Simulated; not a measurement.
# Na2Sn6P6, a composed functional: a self-consistent calculation at fixed positions

Program: an electronic-structure code (development build), plane waves with its own PAW datasets. The cell is a known structure type with other elements put in, at an estimated volume. It was generated, and needn't be a real material.

## Input

Lengths are in Å, energies in eV and positions fractional. Keys for the starting density, mixing and convergence are left out.

```yaml
crystal:
  lattice:
    - [3.887497, 0.0, 0.0]
    - [0.0, 9.0091, 0.0]
    - [0.0, 0.0, 11.07223]
  atoms:
    - { symbol: Na, position: [0.0, 0.37, 0.0012] }
    - { symbol: Na, position: [0.0, 0.63, 0.5012] }
    - { symbol: Sn, position: [0.5, 0.18517, 0.41319] }
    - { symbol: Sn, position: [0.5, 0.81483, 0.91319] }
    - { symbol: Sn, position: [0.0, 0.70575, 0.22415] }
    - { symbol: Sn, position: [0.0, 0.29425, 0.72415] }
    - { symbol: Sn, position: [0.0, 0.00306, 0.14629] }
    - { symbol: Sn, position: [0.0, 0.99694, 0.64629] }
    - { symbol: P, position: [0.0, 0.2346, 0.277] }
    - { symbol: P, position: [0.0, 0.7654, 0.777] }
    - { symbol: P, position: [0.5, 0.0677, 0.0064] }
    - { symbol: P, position: [0.5, 0.9323, 0.5064] }
    - { symbol: P, position: [0.5, 0.6288, 0.0782] }
    - { symbol: P, position: [0.5, 0.3712, 0.5782] }
kpoints:
  mp_grid: { grid: [5, 2, 2], shift: [0.0, 0.0, 0.5] }
magnetization:
  spin_polarized: false
scf:
  occupations: { method: gaussian, width: 0.0438 }
  lower_state_search: "off"
hamiltonian:
  pseudopotentials: { kind: paw }
  xc: { exchange: pbe, correlation: pbe }
basis:
  ecutwfc: 420
```

## Result

- Free energy: -43654.1653 eV per cell, -3118.1547 eV per atom (its zero depends on the PAW datasets)
- Energy extrapolated to zero smearing: -43654.1653 eV per cell
- Valence electrons: 132
- k-points at the start of the run: 6
- Spin: not polarised

Electrons near each atom are the smooth valence density's integral over a sphere (radii in Å: Na 1.40, Sn 1.40, P 1.39). The spheres may overlap, only waves up to 11 Å⁻¹ are summed, and the values aren't ionic charges.

| Atom | Electrons |
|---|---|
| Na 1 | 8.18 |
| Na 2 | 8.18 |
| Sn 3 | 12.42 |
| Sn 4 | 12.42 |
| Sn 5 | 12.25 |
| Sn 6 | 12.25 |
| Sn 7 | 12.37 |
| Sn 8 | 12.37 |
| P 9 | 4.53 |
| P 10 | 4.53 |
| P 11 | 4.51 |
| P 12 | 4.51 |
| P 13 | 4.49 |
| P 14 | 4.49 |

Long-wave Fourier components of the smooth valence density, as its integral over the cell times exp(-iG·r), in electrons:

| h k l | d, Å | Re | Im |
|---|---|---|---|
| 0 1 0 | 9.009 | 20.2 | 0.00 |
| 0 1 1 | 6.988 | 5.89 | 14.2 |
| 0 1 -1 | 6.988 | -5.89 | 14.2 |
| 0 0 2 | 5.536 | 2.97 | -13.8 |
| 0 1 2 | 4.717 | -3.63 | -7.65 |
| 0 1 -2 | 4.717 | -3.63 | 7.65 |
| 0 2 0 | 4.505 | -14.7 | 0.00 |
| 0 2 1 | 4.173 | -22.9 | 15.6 |
| 0 2 -1 | 4.173 | 22.9 | 15.6 |
| 1 0 0 | 3.888 | 28.8 | 0.00 |
| 1 1 0 | 3.569 | -4.12 | 0.00 |
| 1 -1 0 | 3.569 | -4.12 | 0.00 |
| 0 2 2 | 3.494 | 10.7 | -25.5 |
| 0 2 -2 | 3.494 | 10.7 | 25.5 |

This state isn't known to be the ground state.
